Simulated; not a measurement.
# Cu2Cl6Rb2, r2SCAN +U: a self-consistent calculation at fixed positions

Program: an electronic-structure code (development build), plane waves with its own PAW datasets. The cell is a known structure type with other elements put in, at an estimated volume. It was generated, and needn't be a real material.

## Input

Lengths are in Å, energies in eV and positions fractional. Keys for the starting density, mixing and convergence are left out.

```yaml
crystal:
  lattice:
    - [4.85334391, 0.0, 0.0]
    - [0.0, 4.85334391, 0.0]
    - [0.0, 0.0, 9.70668781]
  atoms:
    - { symbol: Cu, position: [0.0, 0.0, 0.0], spin: 1.0 }
    - { symbol: Cu, position: [0.0, 0.0, 0.5], spin: 1.0 }
    - { symbol: Cl, position: [0.5, 0.0, 0.0] }
    - { symbol: Cl, position: [0.5, 0.0, 0.5] }
    - { symbol: Cl, position: [0.0, 0.5, 0.0] }
    - { symbol: Cl, position: [0.0, 0.5, 0.5] }
    - { symbol: Cl, position: [0.0, 0.0, 0.25] }
    - { symbol: Cl, position: [0.0, 0.0, 0.75] }
    - { symbol: Rb, position: [0.5, 0.5, 0.25] }
    - { symbol: Rb, position: [0.5, 0.5, 0.75] }
kpoints:
  mp_grid: { grid: [4, 4, 2], shift: [0.0, 0.0, 0.0] }
magnetization:
  spin_polarized: true
scf:
  occupations: { method: fermi_dirac, width: 0.0101 }
hamiltonian:
  pseudopotentials: { kind: paw }
  xc: r2scan
  hubbard:
    projectors: all-electron-ortho-atomic
    sites: [{ species: Cu, l: d, u_eff: 1.82 }]
basis:
  ecutwfc: 500
```

## Result

- Free energy: -26332.2897 eV per cell, -2633.2290 eV per atom (its zero depends on the PAW datasets)
- Energy extrapolated to zero smearing: -26332.2888 eV per cell
- Valence electrons: 98
- k-points at the start of the run: 20 (the crystal's symmetry wasn't imposed)
- Spin: collinear
- Total spin moment of the cell: about 1.3 μB

Electrons near each atom are the smooth valence density's integral over a sphere (radii in Å: Cu 1.40, Cl 1.28, Rb 1.40). The spheres may overlap, only waves up to 11 Å⁻¹ are summed, and the values aren't ionic charges. The spin moments are the program's own, from other spheres that don't overlap.

| Atom | Electrons | Spin moment, μB |
|---|---|---|
| Cu 1 | 18.31 | 0.41 |
| Cu 2 | 18.32 | 0.34 |
| Cl 3 | 6.25 | 0.07 |
| Cl 4 | 6.24 | 0.09 |
| Cl 5 | 6.25 | 0.07 |
| Cl 6 | 6.24 | 0.09 |
| Cl 7 | 6.25 | 0.08 |
| Cl 8 | 6.25 | 0.08 |
| Rb 9 | 7.47 | 0.00 |
| Rb 10 | 7.47 | 0.00 |

Long-wave Fourier components of the smooth valence density, as the integral over the cell of the density times exp(-iG·r), in electrons:

| h k l | d, Å | Re | Im |
|---|---|---|---|
| 0 1 0 | 4.853 | 31.6 | 0.00 |
| 1 0 0 | 4.853 | 31.6 | 0.00 |
| 0 0 2 | 4.853 | 31.6 | 0.00 |
| 1 1 0 | 3.432 | 31.8 | 0.00 |
| 1 -1 0 | 3.432 | 31.8 | 0.00 |
| 0 1 2 | 3.432 | 31.8 | 0.00 |
| 0 1 -2 | 3.432 | 31.8 | 0.00 |
| 1 0 2 | 3.432 | 31.8 | 0.00 |
| 1 0 -2 | 3.432 | 31.8 | 0.00 |
| 1 1 1 | 3.236 | -0.03 | 0.00 |
| 1 1 -1 | 3.236 | -0.03 | 0.00 |
| 1 -1 1 | 3.236 | -0.03 | 0.00 |
| 1 -1 -1 | 3.236 | -0.03 | 0.00 |
| 1 1 2 | 2.802 | 1.50 | 0.00 |

This state isn't known to be the ground state.
